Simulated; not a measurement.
# Cu2TiAl, r2SCAN: a self-consistent calculation at fixed positions

Program: an electronic-structure code (development build), plane waves with its own PAW datasets. The cell is a crystal's, with a point defect. It was generated, and needn't be a real material.

## Input

Lengths are in Å, energies in eV and positions fractional. Keys for the starting density, mixing and convergence are left out.

```yaml
crystal:
  lattice:
    - [0.013299, 3.012942, 3.015557]
    - [3.028929, -0.013444, 3.042299]
    - [3.010506, 3.021262, 0.004979]
  atoms:
    - { symbol: Cu, position: [0.016399, 0.945904, 0.984954] }
    - { symbol: Ti, position: [0.508995, 0.441203, 0.574499] }
    - { symbol: Al, position: [0.32359, 0.231007, 0.219578] }
    - { symbol: Cu, position: [0.749688, 0.726234, 0.786559] }
kpoints:
  mp_grid: { grid: [5, 5, 5], shift: [0.5, 0.0, 0.0] }
magnetization:
  spin_polarized: false
scf:
  occupations: { method: fermi_dirac }
  lower_state_search: "off"
hamiltonian:
  pseudopotentials: { kind: paw }
  xc: r2scan
basis:
  ecutwfc: 500
```

## Result

- Free energy: -16307.1080 eV per cell, -4076.7770 eV per atom (its zero depends on the PAW datasets)
- Energy extrapolated to zero smearing: -16307.0748 eV per cell
- Valence electrons: 53
- k-points at the start of the run: 63
- Spin: not polarised

Electrons near each atom are the smooth valence density's integral over a sphere (radii in Å: Cu 1.40, Ti 1.40, Al 1.40). The spheres may overlap, only waves up to 11 Å⁻¹ are summed, and the values aren't ionic charges.

| Atom | Electrons |
|---|---|
| Cu 1 | 18.81 |
| Ti 2 | 11.09 |
| Al 3 | 2.48 |
| Cu 4 | 18.80 |

Long-wave Fourier components of the smooth valence density, as the integral over the cell of the density times exp(-iG·r), in electrons:

| h k l | d, Å | Re | Im |
|---|---|---|---|
| 0 1 0 | 3.511 | 4.85 | 16.7 |
| 1 1 1 | 3.490 | 5.56 | -8.25 |
| 0 0 1 | 3.482 | 12.0 | 19.4 |
| 1 0 0 | 3.470 | 6.89 | 13.6 |
| 1 1 0 | 3.026 | 6.22 | 3.75 |
| 1 0 1 | 3.024 | 6.17 | -0.38 |
| 0 1 1 | 3.013 | 5.45 | 6.40 |
| 0 1 -1 | 2.147 | 26.1 | 11.2 |
| 1 2 1 | 2.147 | 26.3 | 9.40 |
| 1 -1 0 | 2.136 | 27.2 | -8.97 |
| 1 1 2 | 2.132 | 26.2 | -1.66 |
| 2 1 1 | 2.131 | 28.5 | 0.73 |
| 1 0 -1 | 2.124 | 27.8 | 2.51 |
| 1 2 0 | 1.833 | 8.58 | -7.18 |

This state isn't known to be the ground state.
